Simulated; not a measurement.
# Mn12Er, r2SCAN: a self-consistent calculation at fixed positions

Program: an electronic-structure code (development build), plane waves with its own PAW datasets. The cell is a known structure type with other elements put in, then strained and with its atoms displaced. It was generated, and needn't be a real material.

## Input

Lengths are in Å, energies in eV and positions fractional. Keys for the starting density, mixing and convergence are left out.

```yaml
crystal:
  lattice:
    - [-0.011741, -0.025198, 4.686855]
    - [4.299102, -4.275181, 2.355683]
    - [4.360911, 4.325249, -2.377068]
  atoms:
    - { symbol: Mn, position: [0.506804, 0.787647, 0.792103] }
    - { symbol: Mn, position: [0.320783, 0.219538, 0.785427] }
    - { symbol: Mn, position: [0.473113, 0.236529, 0.217797] }
    - { symbol: Mn, position: [0.729597, 0.767591, 0.207925] }
    - { symbol: Mn, position: [0.502943, 0.995583, 0.50534] }
    - { symbol: Mn, position: [0.485101, 0.509921, 0.978766] }
    - { symbol: Mn, position: [0.009583, 0.011196, 0.500461] }
    - { symbol: Mn, position: [0.005277, 0.488544, 0.997423] }
    - { symbol: Er, position: [0.016071, 0.002498, 0.989239] }
    - { symbol: Mn, position: [0.030619, 0.340294, 0.36724] }
    - { symbol: Mn, position: [0.36945, 0.628506, 0.368658] }
    - { symbol: Mn, position: [0.021921, 0.634663, 0.648463] }
    - { symbol: Mn, position: [0.686879, 0.331179, 0.631949] }
kpoints:
  mp_grid: { grid: [5, 3, 3], shift: [0.0, 0.5, 0.0] }
magnetization:
  spin_polarized: false
scf:
  occupations: { method: fermi_dirac }
  lower_state_search: standard
hamiltonian:
  pseudopotentials: { kind: paw }
  xc: r2scan
basis:
  ecutwfc: 500
```

## Result

- Free energy: -58935.8799 eV per cell, -4533.5292 eV per atom (its zero depends on the PAW datasets)
- Energy extrapolated to zero smearing: -58935.3910 eV per cell
- Valence electrons: 202
- k-points at the start of the run: 23
- Spin: not polarised

Electrons near each atom are the smooth valence density's integral over a sphere (radii in Å: Mn 1.40, Er 1.40). The spheres may overlap, only waves up to 11 Å⁻¹ are summed, and the values aren't ionic charges.

| Atom | Electrons |
|---|---|
| Mn 1 | 14.84 |
| Mn 2 | 14.92 |
| Mn 3 | 14.85 |
| Mn 4 | 14.68 |
| Mn 5 | 15.04 |
| Mn 6 | 15.09 |
| Mn 7 | 15.05 |
| Mn 8 | 15.09 |
| Er 9 | 20.05 |
| Mn 10 | 14.69 |
| Mn 11 | 14.55 |
| Mn 12 | 14.62 |
| Mn 13 | 14.75 |

Long-wave Fourier components of the smooth valence density, as its integral over the cell times exp(-iG·r), in electrons:

| h k l | d, Å | Re | Im |
|---|---|---|---|
| 0 0 1 | 6.128 | -3.43 | 4.69 |
| 0 1 0 | 6.058 | -4.38 | -4.51 |
| 0 1 1 | 4.330 | -11.5 | 6.82 |
| 0 1 -1 | 4.287 | -10.1 | 1.34 |
| 1 1 -1 | 4.131 | -3.26 | -2.74 |
| 1 0 -1 | 4.130 | -1.29 | -0.53 |
| 1 1 0 | 4.113 | -4.29 | -0.80 |
| 1 0 0 | 4.094 | -2.85 | -5.93 |
| 0 0 2 | 3.064 | 13.1 | 5.16 |
| 0 2 0 | 3.029 | 4.94 | -2.22 |
| 1 0 -2 | 3.004 | 8.65 | 3.09 |
| 1 1 -2 | 2.997 | 15.0 | -11.7 |
| 1 1 1 | 2.977 | 7.61 | 2.79 |
| 1 2 0 | 2.974 | 14.1 | -5.54 |

This state isn't known to be the ground state.
